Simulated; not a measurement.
# Se4Nb2Na2, PBE: a self-consistent calculation at fixed positions

Program: an electronic-structure code (development build), plane waves with its own PAW datasets. The cell is strained, with displaced atoms. It was generated, and needn't be a real material.

## Input

Lengths are in Å, energies in eV and positions fractional. Keys for the starting density, mixing and convergence are left out.

```yaml
crystal:
  lattice:
    - [1.789193, 3.065315, -0.027288]
    - [-1.560744, 2.93342, 0.012357]
    - [-0.175258, -0.038108, 15.535617]
  atoms:
    - { symbol: Se, position: [0.431384, 0.257973, 0.143878] }
    - { symbol: Se, position: [0.707047, 0.648426, 0.636811] }
    - { symbol: Se, position: [0.380605, 0.237907, 0.348652] }
    - { symbol: Se, position: [0.732747, 0.663891, 0.86199] }
    - { symbol: Nb, position: [0.966228, 0.073303, 0.250809] }
    - { symbol: Nb, position: [0.984955, 0.033133, 0.738323] }
    - { symbol: Na, position: [0.968023, 0.040688, 0.983847] }
    - { symbol: Na, position: [0.021957, 0.950469, 0.511101] }
kpoints:
  mp_grid: { grid: [6, 6, 2], shift: [0.0, 0.0, 0.0] }
magnetization:
  spin_polarized: false
scf:
  occupations: { method: fermi_dirac }
  lower_state_search: "off"
hamiltonian:
  pseudopotentials: { kind: paw }
  xc: pbe
basis:
  ecutwfc: 420
```

## Result

- Free energy: -33958.3745 eV per cell, -4244.7968 eV per atom (its zero depends on the PAW datasets)
- Energy extrapolated to zero smearing: -33958.3421 eV per cell
- Valence electrons: 108
- k-points at the start of the run: 40
- Spin: not polarised

Electrons near each atom are the smooth valence density's integral over a sphere (radii in Å: Se 1.40, Nb 1.40, Na 1.40). The spheres may overlap, only waves up to 11 Å⁻¹ are summed, and the values aren't ionic charges.

| Atom | Electrons |
|---|---|
| Se 1 | 15.30 |
| Se 2 | 15.46 |
| Se 3 | 15.41 |
| Se 4 | 15.18 |
| Nb 5 | 11.69 |
| Nb 6 | 11.48 |
| Na 7 | 8.42 |
| Na 8 | 8.36 |

Long-wave Fourier components of the smooth valence density, as its integral over the cell times exp(-iG·r), in electrons:

| h k l | d, Å | Re | Im |
|---|---|---|---|
| 0 0 1 | 15.532 | -0.51 | 0.22 |
| 0 0 2 | 7.766 | -19.7 | -1.46 |
| 0 0 3 | 5.178 | 2.69 | 9.06 |
| 0 0 4 | 3.883 | -14.6 | 0.85 |
| 0 0 5 | 3.107 | -5.43 | 6.59 |
| 1 0 0 | 3.019 | 4.55 | 11.9 |
| 1 1 0 | 2.993 | -0.97 | 0.72 |
| 1 0 -1 | 2.976 | 24.0 | -8.52 |
| 1 0 1 | 2.951 | -25.8 | 16.1 |
| 1 1 -1 | 2.941 | -23.8 | 2.61 |
| 1 1 1 | 2.937 | 24.7 | 1.10 |
| 1 0 -2 | 2.835 | 3.51 | -4.56 |
| 0 1 0 | 2.826 | 12.9 | -7.34 |
| 1 1 -2 | 2.796 | 5.16 | 6.38 |

This state isn't known to be the ground state.
